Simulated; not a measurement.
# H4PtSn2, BLYP: a self-consistent calculation at fixed positions

Program: an electronic-structure code (development build), plane waves with its own PAW datasets. The cell is a known structure type with other elements put in, at an estimated volume. It was generated, and needn't be a real material.

## Input

Lengths are in Å, energies in eV and positions fractional. Keys for the starting density, mixing and convergence are left out.

```yaml
crystal:
  lattice:
    - [-2.690672, 2.690672, 3.471835]
    - [2.690672, -2.690672, 3.471835]
    - [2.690672, 2.690672, -3.471835]
  atoms:
    - { symbol: H, position: [0.214, 0.214, 0.428] }
    - { symbol: H, position: [0.214, 0.786, 0.0] }
    - { symbol: H, position: [0.786, 0.786, 0.572] }
    - { symbol: H, position: [0.786, 0.214, 0.0] }
    - { symbol: Pt, position: [0.0, 0.0, 0.0] }
    - { symbol: Sn, position: [0.75, 0.25, 0.5] }
    - { symbol: Sn, position: [0.25, 0.75, 0.5] }
kpoints:
  mp_grid: { grid: [4, 4, 5], shift: [0.0, 0.0, 0.5] }
magnetization:
  spin_polarized: false
scf:
  occupations: { method: fermi_dirac }
  lower_state_search: "off"
hamiltonian:
  pseudopotentials: { kind: paw }
  xc: blyp
basis:
  ecutwfc: 420
```

## Result

- Free energy: -24691.8330 eV per cell, -3527.4047 eV per atom (its zero depends on the PAW datasets)
- Energy extrapolated to zero smearing: -24691.7998 eV per cell
- Valence electrons: 50
- k-points at the start of the run: 27
- Spin: not polarised

Electrons near each atom are the smooth valence density's integral over a sphere (radii in Å: H 0.66, Pt 1.40, Sn 1.40). The spheres may overlap, only waves up to 11 Å⁻¹ are summed, and the values aren't ionic charges.

| Atom | Electrons |
|---|---|
| H 1 | 0.72 |
| H 2 | 0.72 |
| H 3 | 0.72 |
| H 4 | 0.72 |
| Pt 5 | 17.44 |
| Sn 6 | 12.06 |
| Sn 7 | 12.06 |

Long-wave Fourier components of the smooth valence density, as its integral over the cell times exp(-iG·r), in electrons:

| h k l | d, Å | Re | Im |
|---|---|---|---|
| 1 0 -1 | 4.253 | 14.6 | 0.00 |
| 0 1 0 | 4.253 | 14.6 | 0.00 |
| 0 1 -1 | 4.253 | 14.6 | 0.00 |
| 1 0 0 | 4.253 | 14.6 | 0.00 |
| 1 -1 0 | 3.805 | -6.07 | 0.00 |
| 0 0 1 | 3.805 | -6.07 | 0.00 |
| 1 1 -1 | 3.472 | -3.12 | 0.00 |
| 1 -1 -1 | 2.691 | 22.2 | 0.00 |
| 1 -1 1 | 2.691 | 22.2 | 0.00 |
| 1 1 -2 | 2.565 | 23.3 | 0.00 |
| 2 0 -1 | 2.565 | 23.3 | 0.00 |
| 0 2 -1 | 2.565 | 23.3 | 0.00 |
| 1 1 0 | 2.565 | 23.3 | 0.00 |
| 2 -1 0 | 2.274 | 7.30 | 0.00 |

This state isn't known to be the ground state.
